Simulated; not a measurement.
# BiKTl6Li6, PBE: a self-consistent calculation at fixed positions

Program: an electronic-structure code (development build), plane waves with its own PAW datasets. The cell is a known structure type with other elements put in, at an estimated volume. It was generated, and needn't be a real material.

## Input

Lengths are in Å, energies in eV and positions fractional. Keys for the starting density, mixing and convergence are left out.

```yaml
crystal:
  lattice:
    - [5.081715, 2.933929, 2.936151]
    - [-5.081715, 2.933929, 2.936151]
    - [0.0, -5.867859, 2.936151]
  atoms:
    - { symbol: Bi, position: [0.0, 0.0, 0.0] }
    - { symbol: K, position: [0.5, 0.5, 0.5] }
    - { symbol: Tl, position: [0.2781, 0.9103, 0.2781] }
    - { symbol: Tl, position: [0.2781, 0.2781, 0.9103] }
    - { symbol: Tl, position: [0.9103, 0.2781, 0.2781] }
    - { symbol: Tl, position: [0.7219, 0.0897, 0.7219] }
    - { symbol: Tl, position: [0.0897, 0.7219, 0.7219] }
    - { symbol: Tl, position: [0.7219, 0.7219, 0.0897] }
    - { symbol: Li, position: [0.6549, 0.3451, 0.0] }
    - { symbol: Li, position: [0.0, 0.6549, 0.3451] }
    - { symbol: Li, position: [0.3451, 0.0, 0.6549] }
    - { symbol: Li, position: [0.3451, 0.6549, 0.0] }
    - { symbol: Li, position: [0.0, 0.3451, 0.6549] }
    - { symbol: Li, position: [0.6549, 0.0, 0.3451] }
kpoints:
  mp_grid: { grid: [3, 3, 3], shift: [0.0, 0.0, 0.0] }
magnetization:
  spin_polarized: false
scf:
  occupations: { method: cold, width: 0.0615 }
  lower_state_search: "off"
hamiltonian:
  pseudopotentials: { kind: paw }
  xc: pbe
basis:
  ecutwfc: 420
```

## Result

- Free energy: -83814.6638 eV per cell, -5986.7617 eV per atom (its zero depends on the PAW datasets)
- Energy extrapolated to zero smearing: -83814.6590 eV per cell
- Valence electrons: 120
- k-points at the start of the run: 6
- Spin: not polarised

Electrons near each atom are the smooth valence density's integral over a sphere (radii in Å: Bi 1.40, K 1.40, Tl 1.40, Li 1.40). The spheres may overlap, only waves up to 11 Å⁻¹ are summed, and the values aren't ionic charges.

| Atom | Electrons |
|---|---|
| Bi 1 | 13.59 |
| K 2 | 7.87 |
| Tl 3 | 11.64 |
| Tl 4 | 11.64 |
| Tl 5 | 11.64 |
| Tl 6 | 11.64 |
| Tl 7 | 11.64 |
| Tl 8 | 11.64 |
| Li 9 | 3.55 |
| Li 10 | 3.55 |
| Li 11 | 3.55 |
| Li 12 | 3.55 |
| Li 13 | 3.55 |
| Li 14 | 3.55 |

Long-wave Fourier components of the smooth valence density, as its integral over the cell times exp(-iG·r), in electrons:

| h k l | d, Å | Re | Im |
|---|---|---|---|
| 0 0 1 | 6.226 | 15.2 | 0.00 |
| 0 1 0 | 6.226 | 15.2 | 0.00 |
| 1 0 0 | 6.226 | 15.2 | 0.00 |
| 0 1 -1 | 5.082 | 4.20 | 0.00 |
| 1 0 -1 | 5.082 | 4.20 | 0.00 |
| 1 -1 0 | 5.082 | 4.20 | 0.00 |
| 1 1 0 | 3.939 | 12.4 | 0.00 |
| 0 1 1 | 3.939 | 12.4 | 0.00 |
| 1 0 1 | 3.939 | 12.4 | 0.00 |
| 1 1 -1 | 3.937 | 24.0 | 0.00 |
| 1 -1 1 | 3.937 | 24.0 | 0.00 |
| 1 -1 -1 | 3.937 | 24.0 | 0.00 |
| 0 0 2 | 3.113 | -6.20 | 0.00 |
| 0 2 0 | 3.113 | -6.20 | 0.00 |

This state isn't known to be the ground state.
